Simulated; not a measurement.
# Cr6Zn2, PBE: a self-consistent calculation at fixed positions

Program: an electronic-structure code (development build), plane waves with its own PAW datasets. The cell is a known structure type with other elements put in, then strained and with its atoms displaced. It was generated, and needn't be a real material.

## Input

Lengths are in Å, energies in eV and positions fractional. Keys for the starting density, mixing and convergence are left out.

```yaml
crystal:
  lattice:
    - [4.513013, 0.014259, 0.019765]
    - [0.014259, 4.489707, -0.023683]
    - [0.019765, -0.023683, 4.532275]
  atoms:
    - { symbol: Cr, position: [0.234951, 0.996856, 0.481995] }
    - { symbol: Cr, position: [0.516766, 0.717789, 0.002871] }
    - { symbol: Cr, position: [0.757005, 0.993868, 0.471041] }
    - { symbol: Cr, position: [0.473983, 0.241034, 0.94265] }
    - { symbol: Cr, position: [0.023795, 0.529438, 0.723319] }
    - { symbol: Cr, position: [0.006175, 0.483171, 0.22785] }
    - { symbol: Zn, position: [0.013005, 0.011096, 0.027291] }
    - { symbol: Zn, position: [0.492237, 0.46244, 0.488132] }
kpoints:
  mp_grid: { grid: [4, 4, 4], shift: [0.0, 0.0, 0.5] }
magnetization:
  spin_polarized: false
scf:
  occupations: { method: fermi_dirac }
  lower_state_search: "off"
hamiltonian:
  pseudopotentials: { kind: paw }
  xc: pbe
basis:
  ecutwfc: 420
```

## Result

- Free energy: -26901.7837 eV per cell, -3362.7230 eV per atom (its zero depends on the PAW datasets)
- Energy extrapolated to zero smearing: -26901.6814 eV per cell
- Valence electrons: 108
- k-points at the start of the run: 32
- Spin: not polarised

Electrons near each atom are the smooth valence density's integral over a sphere (radii in Å: Cr 1.40, Zn 1.40). The spheres may overlap, only waves up to 11 Å⁻¹ are summed, and the values aren't ionic charges.

| Atom | Electrons |
|---|---|
| Cr 1 | 14.12 |
| Cr 2 | 13.97 |
| Cr 3 | 14.01 |
| Cr 4 | 14.08 |
| Cr 5 | 13.98 |
| Cr 6 | 14.07 |
| Zn 7 | 12.30 |
| Zn 8 | 12.27 |

Long-wave Fourier components of the smooth valence density, as its integral over the cell times exp(-iG·r), in electrons:

| h k l | d, Å | Re | Im |
|---|---|---|---|
| 0 0 1 | 4.532 | -0.94 | -2.07 |
| 1 0 0 | 4.513 | 1.68 | -4.14 |
| 0 1 0 | 4.489 | -1.17 | -1.71 |
| 1 0 1 | 3.212 | -0.97 | -4.94 |
| 0 1 -1 | 3.206 | -4.24 | 4.25 |
| 1 1 0 | 3.193 | -2.02 | 3.60 |
| 1 0 -1 | 3.184 | -5.32 | 3.95 |
| 0 1 1 | 3.173 | -2.86 | -2.49 |
| 1 -1 0 | 3.173 | 3.46 | -1.09 |
| 1 -1 1 | 2.616 | 7.52 | 0.01 |
| 1 1 -1 | 2.612 | 4.23 | -2.38 |
| 1 1 1 | 2.609 | -7.48 | -6.72 |
| 1 -1 -1 | 2.583 | -2.67 | 3.71 |
| 0 0 2 | 2.266 | 26.6 | 3.18 |

This state isn't known to be the ground state.
